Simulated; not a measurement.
# O9C3Sr2Co2, a composed functional: a self-consistent calculation at fixed positions

Program: an electronic-structure code (development build), plane waves with its own PAW datasets. The cell is a known structure type with other elements put in, at an estimated volume. It was generated, and needn't be a real material.

## Input

Lengths are in Å, energies in eV and positions fractional. Keys for the starting density, mixing and convergence are left out.

```yaml
crystal:
  lattice:
    - [-4.866138, 0.0, 0.0]
    - [0.0, -5.416172, 3.487676]
    - [0.0, 5.416172, 3.487676]
  atoms:
    - { symbol: O, position: [0.5, 0.879, 0.2752] }
    - { symbol: O, position: [0.5, 0.2752, 0.879] }
    - { symbol: O, position: [0.2747, 0.87226, 0.56374] }
    - { symbol: O, position: [0.7253, 0.56374, 0.87226] }
    - { symbol: O, position: [0.7253, 0.87226, 0.56374] }
    - { symbol: O, position: [0.2747, 0.56374, 0.87226] }
    - { symbol: C, position: [0.5, 0.8768, 0.4672] }
    - { symbol: C, position: [0.5, 0.4672, 0.8768] }
    - { symbol: O, position: [0.0, 0.0437, 0.0437] }
    - { symbol: O, position: [0.0, 0.2116, 0.4142] }
    - { symbol: O, position: [0.0, 0.4142, 0.2116] }
    - { symbol: C, position: [0.0, 0.2273, 0.2273] }
    - { symbol: Sr, position: [0.0, 0.21475, 0.78111] }
    - { symbol: Sr, position: [0.0, 0.78111, 0.21475] }
    - { symbol: Co, position: [0.5, 0.9293, 0.9293] }
    - { symbol: Co, position: [0.0, 0.6154, 0.6154] }
kpoints:
  mp_grid: { grid: [4, 3, 3], shift: [0.0, 0.0, 0.0] }
magnetization:
  spin_polarized: false
scf:
  occupations: { method: cold, width: 0.228 }
  lower_state_search: "off"
hamiltonian:
  pseudopotentials: { kind: paw }
  xc: { exchange: rpbe, correlation: lda }
basis:
  ecutwfc: 420
```

## Result

- Free energy: -23470.5255 eV per cell, -1466.9078 eV per atom (its zero depends on the PAW datasets)
- Energy extrapolated to zero smearing: -23470.5200 eV per cell
- Valence electrons: 120
- k-points at the start of the run: 12
- Spin: not polarised

Electrons near each atom are the smooth valence density's integral over a sphere (radii in Å: O 0.95, C 1.06, Sr 1.40, Co 1.39). The spheres may overlap, only waves up to 11 Å⁻¹ are summed, and the values aren't ionic charges.

| Atom | Electrons |
|---|---|
| O 1 | 6.09 |
| O 2 | 6.09 |
| O 3 | 6.08 |
| O 4 | 6.08 |
| O 5 | 6.08 |
| O 6 | 6.08 |
| C 7 | 6.36 |
| C 8 | 6.36 |
| O 9 | 6.07 |
| O 10 | 6.09 |
| O 11 | 6.09 |
| C 12 | 6.32 |
| Sr 13 | 8.29 |
| Sr 14 | 8.29 |
| Co 15 | 15.96 |
| Co 16 | 16.14 |

Long-wave Fourier components of the smooth valence density, as its integral over the cell times exp(-iG·r), in electrons:

| h k l | d, Å | Re | Im |
|---|---|---|---|
| 0 0 1 | 5.865 | 7.84 | 16.3 |
| 0 1 0 | 5.865 | 7.84 | 16.3 |
| 0 1 -1 | 5.416 | 6.64 | 0.00 |
| 1 0 0 | 4.866 | 13.5 | 0.00 |
| 1 0 1 | 3.745 | -20.2 | -9.52 |
| 1 0 -1 | 3.745 | -20.2 | 9.52 |
| 1 1 0 | 3.745 | -20.2 | -9.52 |
| 1 -1 0 | 3.745 | -20.2 | 9.52 |
| 1 1 -1 | 3.620 | 12.8 | 0.00 |
| 1 -1 1 | 3.620 | 12.8 | 0.00 |
| 0 1 1 | 3.488 | 1.19 | -18.6 |
| 0 1 -2 | 3.207 | 0.26 | 3.40 |
| 0 2 -1 | 3.207 | 0.26 | -3.40 |
| 0 0 2 | 2.932 | 4.87 | 7.29 |

This state isn't known to be the ground state.
